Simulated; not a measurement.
# Ni4Se8, a composed functional: a self-consistent calculation at fixed positions

Program: an electronic-structure code (development build), plane waves with its own PAW datasets. The cell is a known structure type with other elements put in, at an estimated volume. It was generated, and needn't be a real material.

## Input

Lengths are in Å, energies in eV and positions fractional. Keys for the starting density, mixing and convergence are left out.

```yaml
crystal:
  lattice:
    - [5.892301, 0.0, 0.0]
    - [0.0, 5.892301, 0.0]
    - [0.0, 0.0, 5.892301]
  atoms:
    - { symbol: Ni, position: [0.0, 0.0, 0.0] }
    - { symbol: Ni, position: [0.5, 0.0, 0.5] }
    - { symbol: Ni, position: [0.5, 0.5, 0.0] }
    - { symbol: Ni, position: [0.0, 0.5, 0.5] }
    - { symbol: Se, position: [0.3896, 0.3896, 0.3896] }
    - { symbol: Se, position: [0.1104, 0.6104, 0.8896] }
    - { symbol: Se, position: [0.8896, 0.1104, 0.6104] }
    - { symbol: Se, position: [0.6104, 0.8896, 0.1104] }
    - { symbol: Se, position: [0.6104, 0.6104, 0.6104] }
    - { symbol: Se, position: [0.8896, 0.3896, 0.1104] }
    - { symbol: Se, position: [0.1104, 0.8896, 0.3896] }
    - { symbol: Se, position: [0.3896, 0.1104, 0.8896] }
kpoints:
  mp_grid: { grid: [3, 3, 3], shift: [0.0, 0.0, 0.0] }
magnetization:
  spin_polarized: false
scf:
  occupations: { method: fermi_dirac }
  lower_state_search: "off"
hamiltonian:
  pseudopotentials: { kind: paw }
  xc: { exchange: r2scan, correlation: pbe }
basis:
  ecutwfc: 500
```

## Result

- Free energy: -67202.5653 eV per cell, -5600.2138 eV per atom (its zero depends on the PAW datasets)
- Energy extrapolated to zero smearing: -67202.4365 eV per cell
- Valence electrons: 200
- k-points at the start of the run: 4
- Spin: not polarised

Electrons near each atom are the smooth valence density's integral over a sphere (radii in Å: Ni 1.38, Se 1.40). The spheres may overlap, only waves up to 11 Å⁻¹ are summed, and the values aren't ionic charges.

| Atom | Electrons |
|---|---|
| Ni 1 | 17.70 |
| Ni 2 | 17.70 |
| Ni 3 | 17.70 |
| Ni 4 | 17.70 |
| Se 5 | 15.19 |
| Se 6 | 15.19 |
| Se 7 | 15.19 |
| Se 8 | 15.19 |
| Se 9 | 15.19 |
| Se 10 | 15.19 |
| Se 11 | 15.19 |
| Se 12 | 15.19 |

Long-wave Fourier components of the smooth valence density, as its integral over the cell times exp(-iG·r), in electrons:

| h k l | d, Å | Re | Im |
|---|---|---|---|
| 1 1 1 | 3.402 | 15.2 | 0.00 |
| 1 1 -1 | 3.402 | 15.2 | 0.00 |
| 1 -1 1 | 3.402 | 15.2 | 0.00 |
| 1 -1 -1 | 3.402 | 15.2 | 0.00 |
| 0 0 2 | 2.946 | 69.7 | 0.00 |
| 0 2 0 | 2.946 | 69.7 | 0.00 |
| 2 0 0 | 2.946 | 69.7 | 0.00 |
| 0 2 1 | 2.635 | 49.9 | 0.00 |
| 0 2 -1 | 2.635 | -49.9 | 0.00 |
| 1 0 2 | 2.635 | 49.9 | 0.00 |
| 1 0 -2 | 2.635 | -49.9 | 0.00 |
| 2 1 0 | 2.635 | 49.9 | 0.00 |
| 2 -1 0 | 2.635 | -49.9 | 0.00 |
| 1 1 2 | 2.405 | -35.8 | 0.00 |

This state isn't known to be the ground state.
